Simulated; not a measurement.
# FeLi2S4Se, a composed functional +U: a self-consistent calculation at fixed positions

Program: an electronic-structure code (development build), plane waves with its own PAW datasets. The cell is a crystal's, with a point defect. It was generated, and needn't be a real material.

## Input

Lengths are in Å, energies in eV and positions fractional. Keys for the starting density, mixing and convergence are left out.

```yaml
crystal:
  lattice:
    - [0.005444, 3.593042, -0.008207]
    - [6.206781, 0.009429, 0.024387]
    - [-3.114267, 1.806087, -6.240065]
  atoms:
    - { symbol: Fe, position: [0.022655, 0.995184, 0.007776] }
    - { symbol: Li, position: [0.211843, 0.784252, 0.517652] }
    - { symbol: Li, position: [0.76722, 0.237414, 0.510667] }
    - { symbol: S, position: [0.31225, 0.958277, 0.248406] }
    - { symbol: S, position: [0.660655, 0.026303, 0.717728] }
    - { symbol: S, position: [0.882892, 0.443532, 0.237296] }
    - { symbol: S, position: [0.161992, 0.545364, 0.745131] }
    - { symbol: Se, position: [0.65209, 0.519662, 0.026682] }
kpoints:
  mp_grid: { grid: [5, 3, 3], shift: [0.5, 0.5, 0.0] }
magnetization:
  spin_polarized: false
scf:
  occupations: { method: cold, width: 0.0537 }
  lower_state_search: "off"
hamiltonian:
  pseudopotentials: { kind: paw }
  xc:
    exchange: { pbe: { weight: 1.0, kappa: 0.931, mu: 0.2222 } }
    correlation: pbe
  hubbard: { projectors: atomic, sites: [{ species: Fe, l: d, u_eff: 2.98 }] }
basis:
  ecutwfc: 420
```

## Result

- Free energy: -13978.4926 eV per cell, -1747.3116 eV per atom (its zero depends on the PAW datasets)
- Energy extrapolated to zero smearing: -13978.4926 eV per cell
- Valence electrons: 62
- k-points at the start of the run: 23
- Spin: not polarised

Electrons near each atom are the smooth valence density's integral over a sphere (radii in Å: Fe 1.40, Li 1.40, S 1.32, Se 1.40). The spheres may overlap, only waves up to 11 Å⁻¹ are summed, and the values aren't ionic charges.

| Atom | Electrons |
|---|---|
| Fe 1 | 15.27 |
| Li 2 | 2.95 |
| Li 3 | 2.88 |
| S 4 | 5.29 |
| S 5 | 5.26 |
| S 6 | 5.42 |
| S 7 | 5.23 |
| Se 8 | 14.97 |

Eigenvalues of the Hubbard occupation matrices (for one spin):

- Fe 1 3d: 0.28 0.36 0.95 0.98 0.98

Long-wave Fourier components of the smooth valence density, as its integral over the cell times exp(-iG·r), in electrons:

| h k l | d, Å | Re | Im |
|---|---|---|---|
| 0 0 1 | 6.224 | 22.9 | -2.56 |
| 0 1 -1 | 5.568 | -0.47 | 0.59 |
| 0 1 0 | 5.541 | 1.64 | 2.23 |
| 0 1 -2 | 3.459 | 1.57 | -0.27 |
| 1 0 1 | 3.456 | 5.95 | 6.60 |
| 1 0 0 | 3.448 | 7.16 | 6.92 |
| 0 1 1 | 3.440 | -1.01 | 3.08 |
| 1 1 0 | 3.114 | 17.1 | -10.8 |
| 0 0 2 | 3.112 | 14.6 | -7.31 |
| 1 -1 1 | 3.105 | 13.9 | -11.7 |
| 0 2 -1 | 3.103 | 20.1 | 0.26 |
| 1 -1 2 | 2.787 | 18.2 | -11.5 |
| 1 1 1 | 2.786 | 2.19 | -12.0 |
| 0 2 -2 | 2.784 | 10.0 | 3.12 |

This state isn't known to be the ground state.
